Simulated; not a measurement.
# Ag2O4Cu2, r2SCAN +U: a self-consistent calculation at fixed positions

Program: an electronic-structure code (development build), plane waves with its own PAW datasets. The cell matches entry 3000420 of the Crystallography Open Database, at 0.961 times its volume per atom.

## Input

Lengths are in Å, energies in eV and positions fractional. Keys for the starting density, mixing and convergence are left out.

```yaml
crystal:
  lattice:
    - [0.0, 1.73161701, 12.2308639]
    - [-1.49962877, -0.86581838, 12.2308639]
    - [1.49962877, -0.86581838, 12.2308639]
  atoms:
    - { symbol: Ag, position: [0.0, 0.0, 0.0] }
    - { symbol: Ag, position: [0.5, 0.5, 0.5] }
    - { symbol: O, position: [0.0556, 0.0556, 0.0556] }
    - { symbol: O, position: [0.5556, 0.5556, 0.5556] }
    - { symbol: O, position: [0.4444, 0.4444, 0.4444] }
    - { symbol: O, position: [0.9444, 0.9444, 0.9444] }
    - { symbol: Cu, position: [0.25, 0.25, 0.25] }
    - { symbol: Cu, position: [0.75, 0.75, 0.75] }
kpoints:
  mp_grid: { grid: [7, 7, 7], shift: [0.0, 0.0, 0.0] }
magnetization:
  spin_polarized: true
scf:
  occupations: { method: fermi_dirac }
hamiltonian:
  pseudopotentials: { kind: paw }
  xc: r2scan
  hubbard: { projectors: atomic, sites: [{ species: Cu, l: d, u_eff: 1.74 }] }
basis:
  ecutwfc: 500
```

## Result

- Free energy: -30737.4684 eV per cell, -3842.1835 eV per atom (its zero depends on the PAW datasets)
- Energy extrapolated to zero smearing: -30737.4522 eV per cell
- Valence electrons: 100
- k-points at the start of the run: 172 (the crystal's symmetry wasn't imposed)
- Spin: collinear
- Total spin moment of the cell: about 0.0 μB

Electrons near each atom are the smooth valence density's integral over a sphere (radii in Å: Ag 1.40, O 0.95, Cu 1.40). The spheres may overlap, only waves up to 11 Å⁻¹ are summed, and the values aren't ionic charges. The spin moments are the program's own, from other spheres that don't overlap.

| Atom | Electrons | Spin moment, μB |
|---|---|---|
| Ag 1 | 18.17 | 0.00 |
| Ag 2 | 18.17 | 0.00 |
| O 3 | 5.65 | -0.44 |
| O 4 | 5.65 | 0.44 |
| O 5 | 5.65 | -0.44 |
| O 6 | 5.65 | 0.44 |
| Cu 7 | 19.06 | 0.93 |
| Cu 8 | 19.06 | -0.93 |

Long-wave Fourier components of the smooth valence density, as the integral over the cell of the density times exp(-iG·r), in electrons:

| h k l | d, Å | Re | Im |
|---|---|---|---|
| 2 2 2 | 6.115 | -12.4 | 0.00 |
| 4 4 4 | 3.058 | 45.6 | 0.00 |
| 0 1 1 | 2.572 | 7.64 | 0.00 |
| 1 0 1 | 2.572 | 7.64 | 0.00 |
| 1 1 0 | 2.572 | 7.64 | 0.00 |
| 2 1 1 | 2.499 | 50.5 | 0.00 |
| 1 1 2 | 2.499 | 50.5 | 0.00 |
| 1 2 1 | 2.499 | 50.5 | 0.00 |
| 2 3 3 | 2.260 | 31.1 | 0.00 |
| 3 2 3 | 2.260 | 31.1 | 0.00 |
| 3 3 2 | 2.260 | 31.1 | 0.00 |
| 4 3 3 | 2.120 | -17.7 | 0.00 |
| 3 3 4 | 2.120 | -17.7 | 0.00 |
| 3 4 3 | 2.120 | -17.7 | 0.00 |

This state isn't known to be the ground state.
